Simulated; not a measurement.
# SbNi2Li3O6, PBE: a self-consistent calculation at fixed positions

Program: an electronic-structure code (development build), plane waves with its own PAW datasets. The cell is strained, with displaced atoms. It was generated, and needn't be a real material.

## Input

Lengths are in Å, energies in eV and positions fractional. Keys for the starting density, mixing and convergence are left out.

```yaml
crystal:
  lattice:
    - [2.620421, 4.454872, 0.04949]
    - [2.559642, -4.419746, -0.030281]
    - [1.719334, -0.031415, -4.812487]
  atoms:
    - { symbol: Sb, position: [0.957622, 0.002824, 0.038801] }
    - { symbol: Ni, position: [0.37554, 0.674404, 0.977265] }
    - { symbol: Ni, position: [0.674118, 0.372782, 0.986446] }
    - { symbol: Li, position: [0.15989, 0.813803, 0.502124] }
    - { symbol: Li, position: [0.842393, 0.154316, 0.534761] }
    - { symbol: Li, position: [0.499066, 0.500997, 0.519519] }
    - { symbol: O, position: [0.734887, 0.738228, 0.767904] }
    - { symbol: O, position: [0.222741, 0.254886, 0.211777] }
    - { symbol: O, position: [0.442867, 0.111161, 0.76997] }
    - { symbol: O, position: [0.92221, 0.612015, 0.236422] }
    - { symbol: O, position: [0.584589, 0.905638, 0.213124] }
    - { symbol: O, position: [0.11353, 0.409165, 0.775068] }
kpoints:
  mp_grid: { grid: [4, 4, 4], shift: [0.0, 0.0, 0.5] }
magnetization:
  spin_polarized: false
scf:
  occupations: { method: fermi_dirac }
  lower_state_search: "off"
hamiltonian:
  pseudopotentials: { kind: paw }
  xc: pbe
basis:
  ecutwfc: 420
```

## Result

- Free energy: -22181.0785 eV per cell, -1848.4232 eV per atom (its zero depends on the PAW datasets)
- Energy extrapolated to zero smearing: -22180.9152 eV per cell
- Valence electrons: 96
- k-points at the start of the run: 32
- Spin: not polarised

Electrons near each atom are the smooth valence density's integral over a sphere (radii in Å: Sb 1.40, Ni 1.38, Li 1.40, O 0.95). The spheres may overlap, only waves up to 11 Å⁻¹ are summed, and the values aren't ionic charges.

| Atom | Electrons |
|---|---|
| Sb 1 | 14.52 |
| Ni 2 | 18.49 |
| Ni 3 | 18.11 |
| Li 4 | 3.04 |
| Li 5 | 3.29 |
| Li 6 | 3.50 |
| O 7 | 5.78 |
| O 8 | 5.83 |
| O 9 | 5.63 |
| O 10 | 5.70 |
| O 11 | 5.88 |
| O 12 | 5.77 |

Long-wave Fourier components of the smooth valence density, as its integral over the cell times exp(-iG·r), in electrons:

| h k l | d, Å | Re | Im |
|---|---|---|---|
| 0 0 1 | 4.818 | 40.9 | 1.86 |
| 1 -1 0 | 4.436 | 3.36 | 4.87 |
| 1 0 0 | 4.313 | -7.66 | 5.57 |
| 0 1 0 | 4.245 | -7.54 | 2.69 |
| 1 0 1 | 3.797 | -7.49 | -2.03 |
| 0 1 1 | 3.795 | -5.17 | -3.61 |
| 1 -1 -1 | 3.293 | 0.76 | 6.21 |
| 1 -1 1 | 3.235 | 0.04 | 0.51 |
| 1 0 -1 | 2.836 | -8.54 | 10.0 |
| 0 1 -1 | 2.798 | -7.73 | 5.70 |
| 2 -1 0 | 2.551 | 28.1 | 0.31 |
| 1 1 1 | 2.547 | 22.2 | -4.27 |
| 1 -2 0 | 2.509 | 23.3 | 6.13 |
| 1 1 0 | 2.442 | 12.7 | -3.96 |

This state isn't known to be the ground state.
